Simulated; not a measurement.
# ReCl3, PBE: a self-consistent calculation at fixed positions

Program: an electronic-structure code (development build), plane waves with its own PAW datasets. The system is an isolated atom, molecule or cluster in a periodic box.

## Input

Lengths are in Å, energies in eV and positions fractional. Keys for the starting density, mixing and convergence are left out.

```yaml
crystal:
  lattice:
    - [12.34934, 0.0, 0.0]
    - [0.0, 12.34934, 0.0]
    - [0.0, 0.0, 12.34934]
  atoms:
    - { symbol: Re, position: [0.5, 0.5, 0.5], spin: 2 }
    - { symbol: Cl, position: [0.679350466, 0.5, 0.573680187] }
    - { symbol: Cl, position: [0.410324767, 0.655322059, 0.573680187] }
    - { symbol: Cl, position: [0.410324767, 0.344677941, 0.573680187] }
kpoints:
  mp_grid: { grid: [1, 1, 1], shift: [0.0, 0.0, 0.0] }
magnetization:
  spin_polarized: true
scf:
  occupations: { method: fermi_dirac }
hamiltonian:
  pseudopotentials: { kind: paw }
  xc: pbe
basis:
  ecutwfc: 420
```

## Result

- Free energy: -14105.1146 eV per cell, -3526.2787 eV per atom (its zero depends on the PAW datasets)
- Energy extrapolated to zero smearing: -14105.0448 eV per cell
- Valence electrons: 36
- k-points at the start of the run: 1
- Spin: collinear
- Total spin moment of the cell: about 4.0 μB

Electrons near each atom are the smooth valence density's integral over a sphere (radii in Å: Re 1.40, Cl 1.28). The spheres may overlap, only waves up to 11 Å⁻¹ are summed, and the values aren't ionic charges. The spin moments are the program's own, from other spheres that don't overlap.

| Atom | Electrons | Spin moment, μB |
|---|---|---|
| Re 1 | 13.12 | 2.35 |
| Cl 2 | 6.14 | 0.10 |
| Cl 3 | 6.14 | 0.10 |
| Cl 4 | 6.14 | 0.10 |

Long-wave Fourier components of the smooth valence density, as its integral over the cell times exp(-iG·r), in electrons:

| h k l | d, Å | Re | Im |
|---|---|---|---|
| 0 0 1 | 12.349 | -32.4 | 9.18 |
| 0 1 0 | 12.349 | -28.5 | 0.00 |
| 1 0 0 | 12.349 | -28.5 | -1.12 |
| 0 1 1 | 8.732 | 25.9 | -6.25 |
| 0 1 -1 | 8.732 | 25.9 | 6.25 |
| 1 0 1 | 8.732 | 26.3 | -5.29 |
| 1 0 -1 | 8.732 | 25.4 | 7.21 |
| 1 1 0 | 8.732 | 22.5 | -1.97 |
| 1 -1 0 | 8.732 | 22.5 | -1.97 |
| 1 1 1 | 7.130 | -19.8 | 5.62 |
| 1 1 -1 | 7.130 | -21.5 | -2.23 |
| 1 -1 1 | 7.130 | -19.8 | 5.62 |
| 1 -1 -1 | 7.130 | -21.5 | -2.23 |
| 0 0 2 | 6.175 | 23.4 | -14.4 |

This state isn't known to be the ground state.
